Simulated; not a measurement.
# B2La5N6, a composed functional: a self-consistent calculation at fixed positions

Program: an electronic-structure code (development build), plane waves with its own PAW datasets. The cell matches entry 1510744 of the Crystallography Open Database, at 1.024 times its volume per atom.

## Input

Lengths are in Å, energies in eV and positions fractional. Keys for the starting density, mixing and convergence are left out.

```yaml
crystal:
  lattice:
    - [0.0, 3.715138, 0.0]
    - [6.348336, -1.857569, 0.0]
    - [2.532187, 0.0, -8.81046]
  atoms:
    - { symbol: B, position: [0.9446, 0.8892, 0.5852] }
    - { symbol: B, position: [0.0554, 0.1108, 0.4148] }
    - { symbol: La, position: [0.37571, 0.75142, 0.3762] }
    - { symbol: La, position: [0.62429, 0.24858, 0.6238] }
    - { symbol: La, position: [0.31041, 0.62082, 0.81454] }
    - { symbol: La, position: [0.68959, 0.37918, 0.18546] }
    - { symbol: "N", position: [0.0262, 0.0524, 0.26] }
    - { symbol: "N", position: [0.9738, 0.9476, 0.74] }
    - { symbol: "N", position: [0.3442, 0.6884, 0.0783] }
    - { symbol: "N", position: [0.6558, 0.3116, 0.9217] }
    - { symbol: La, position: [0.0, 0.0, 0.0] }
    - { symbol: "N", position: [0.1725, 0.345, 0.4135] }
    - { symbol: "N", position: [0.8275, 0.655, 0.5865] }
kpoints:
  mp_grid: { grid: [5, 3, 2], shift: [0.5, 0.0, 0.0] }
magnetization:
  spin_polarized: false
scf:
  occupations: { method: fermi_dirac, width: 0.0113 }
  lower_state_search: "off"
hamiltonian:
  pseudopotentials: { kind: paw }
  xc: { exchange: r2scan, correlation: pbe }
basis:
  ecutwfc: 500
```

## Result

- Free energy: -33962.7184 eV per cell, -2612.5168 eV per atom (its zero depends on the PAW datasets)
- Energy extrapolated to zero smearing: -33962.7178 eV per cell
- Valence electrons: 91
- k-points at the start of the run: 16
- Spin: not polarised

Electrons near each atom are the smooth valence density's integral over a sphere (radii in Å: B 1.15, La 1.40, N 1.02). The spheres may overlap, only waves up to 11 Å⁻¹ are summed, and the values aren't ionic charges.

| Atom | Electrons |
|---|---|
| B 1 | 3.76 |
| B 2 | 3.76 |
| La 3 | 8.22 |
| La 4 | 8.22 |
| La 5 | 8.20 |
| La 6 | 8.20 |
| N 7 | 4.99 |
| N 8 | 4.99 |
| N 9 | 4.75 |
| N 10 | 4.75 |
| La 11 | 8.23 |
| N 12 | 5.06 |
| N 13 | 5.06 |

Long-wave Fourier components of the smooth valence density, as the integral over the cell of the density times exp(-iG·r), in electrons:

| h k l | d, Å | Re | Im |
|---|---|---|---|
| 0 0 1 | 8.810 | -1.44 | 0.00 |
| 0 1 0 | 6.101 | 0.26 | 0.00 |
| 0 1 1 | 5.825 | -2.36 | 0.00 |
| 0 1 -1 | 4.471 | 3.84 | 0.00 |
| 0 0 2 | 4.405 | 0.21 | 0.00 |
| 0 1 2 | 4.158 | -1.35 | 0.00 |
| 1 0 0 | 3.554 | 4.20 | 0.00 |
| 1 -1 0 | 3.554 | 4.20 | 0.00 |
| 1 0 1 | 3.392 | -6.61 | 0.00 |
| 1 -1 -1 | 3.392 | -6.62 | 0.00 |
| 1 0 -1 | 3.208 | 3.19 | 0.00 |
| 1 -1 1 | 3.208 | 3.19 | 0.00 |
| 0 1 -2 | 3.179 | -0.25 | 0.00 |
| 0 2 1 | 3.166 | 10.9 | 0.00 |

This state isn't known to be the ground state.
